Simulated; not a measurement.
# Cl2Pr2, PBEsol: a self-consistent calculation at fixed positions

Program: an electronic-structure code (development build), plane waves with its own PAW datasets. The cell is a known structure type with other elements put in, then strained and with its atoms displaced. It was generated, and needn't be a real material.

## Input

Lengths are in Å, energies in eV and positions fractional. Keys for the starting density, mixing and convergence are left out.

```yaml
crystal:
  lattice:
    - [3.837646, -0.003877, 0.021994]
    - [-1.922181, 3.285981, 0.029833]
    - [-1.863558, 1.217484, 9.908489]
  atoms:
    - { symbol: Cl, position: [0.402827, 0.622929, 0.170083] }
    - { symbol: Cl, position: [0.60218, 0.366318, 0.835235] }
    - { symbol: Pr, position: [0.192347, 0.765772, 0.637693] }
    - { symbol: Pr, position: [0.794449, 0.246679, 0.358581] }
kpoints:
  mp_grid: { grid: [6, 6, 2], shift: [0.0, 0.0, 0.0] }
magnetization:
  spin_polarized: false
scf:
  occupations: { method: fermi_dirac }
  lower_state_search: "off"
hamiltonian:
  pseudopotentials: { kind: paw }
  xc: pbesol
basis:
  ecutwfc: 420
```

## Result

- Free energy: -15808.7519 eV per cell, -3952.1880 eV per atom (its zero depends on the PAW datasets)
- Energy extrapolated to zero smearing: -15808.2713 eV per cell
- Valence electrons: 40
- k-points at the start of the run: 40
- Spin: not polarised

Electrons near each atom are the smooth valence density's integral over a sphere (radii in Å: Cl 1.28, Pr 1.40). The spheres may overlap, only waves up to 11 Å⁻¹ are summed, and the values aren't ionic charges.

| Atom | Electrons |
|---|---|
| Cl 1 | 6.19 |
| Cl 2 | 6.17 |
| Pr 3 | 10.40 |
| Pr 4 | 10.41 |

Long-wave Fourier components of the smooth valence density, as its integral over the cell times exp(-iG·r), in electrons:

| h k l | d, Å | Re | Im |
|---|---|---|---|
| 0 0 1 | 9.903 | -8.62 | -0.28 |
| 0 0 2 | 4.952 | -8.57 | 0.14 |
| 0 0 3 | 3.301 | 3.07 | 0.80 |
| 1 0 0 | 3.298 | -2.43 | 0.27 |
| 1 -1 -1 | 3.297 | -2.38 | 0.47 |
| 0 1 0 | 3.255 | -4.64 | -0.22 |
| 1 -1 0 | 3.235 | -10.2 | -0.97 |
| 0 1 1 | 3.223 | -7.61 | 0.31 |
| 1 0 -1 | 3.216 | -10.4 | -0.34 |
| 1 0 1 | 3.049 | -0.49 | 0.53 |
| 1 -1 -2 | 3.031 | -0.50 | 0.46 |
| 0 1 -1 | 2.976 | 1.34 | -0.75 |
| 0 1 2 | 2.904 | 16.8 | -0.15 |
| 1 -1 1 | 2.893 | 15.4 | 0.44 |

This state isn't known to be the ground state.
